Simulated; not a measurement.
# Fe2B2Gd, PBE: a self-consistent calculation at fixed positions

Program: an electronic-structure code (development build), plane waves with its own PAW datasets. The cell is strained, with displaced atoms. It was generated, and needn't be a real material.

## Input

Lengths are in Å, energies in eV and positions fractional. Keys for the starting density, mixing and convergence are left out.

```yaml
crystal:
  lattice:
    - [-0.003548, 3.541284, -0.009095]
    - [3.682961, -0.003548, 0.061911]
    - [1.756994, 1.781019, -4.851739]
  atoms:
    - { symbol: Fe, position: [0.74974, 0.230346, 0.527309] }
    - { symbol: Fe, position: [0.263014, 0.754517, 0.492211] }
    - { symbol: B, position: [0.397096, 0.383874, 0.228328] }
    - { symbol: B, position: [0.606465, 0.586835, 0.766668] }
    - { symbol: Gd, position: [0.991207, 0.96701, 0.999765] }
kpoints:
  mp_grid: { grid: [5, 5, 4], shift: [0.5, 0.5, 0.0] }
magnetization:
  spin_polarized: false
scf:
  occupations: { method: fermi_dirac }
  lower_state_search: "off"
hamiltonian:
  pseudopotentials: { kind: paw }
  xc: pbe
basis:
  ecutwfc: 420
```

## Result

- Free energy: -18598.9299 eV per cell, -3719.7860 eV per atom (its zero depends on the PAW datasets)
- Energy extrapolated to zero smearing: -18598.4792 eV per cell
- Valence electrons: 56
- k-points at the start of the run: 51
- Spin: not polarised

Electrons near each atom are the smooth valence density's integral over a sphere (radii in Å: Fe 1.40, B 1.15, Gd 1.40). The spheres may overlap, only waves up to 11 Å⁻¹ are summed, and the values aren't ionic charges.

| Atom | Electrons |
|---|---|
| Fe 1 | 16.01 |
| Fe 2 | 15.98 |
| B 3 | 2.68 |
| B 4 | 2.77 |
| Gd 5 | 15.96 |

Long-wave Fourier components of the smooth valence density, as its integral over the cell times exp(-iG·r), in electrons:

| h k l | d, Å | Re | Im |
|---|---|---|---|
| 0 0 1 | 4.876 | -12.9 | 1.74 |
| 0 1 0 | 3.483 | 10.8 | 2.29 |
| 0 1 1 | 3.406 | 10.0 | 2.17 |
| 1 0 1 | 3.334 | 7.54 | 0.81 |
| 1 0 0 | 3.323 | 7.87 | 0.71 |
| 1 -1 0 | 2.554 | -9.63 | 0.23 |
| 1 1 1 | 2.550 | -9.92 | 3.66 |
| 0 1 -1 | 2.478 | 5.74 | 1.46 |
| 0 0 2 | 2.438 | 25.9 | -2.42 |
| 1 0 2 | 2.401 | 12.9 | -0.06 |
| 0 1 2 | 2.397 | 6.45 | 2.11 |
| 1 0 -1 | 2.389 | 12.2 | 0.50 |
| 1 -1 1 | 2.288 | 26.5 | -3.97 |
| 1 1 0 | 2.278 | 26.7 | 2.18 |

This state isn't known to be the ground state.
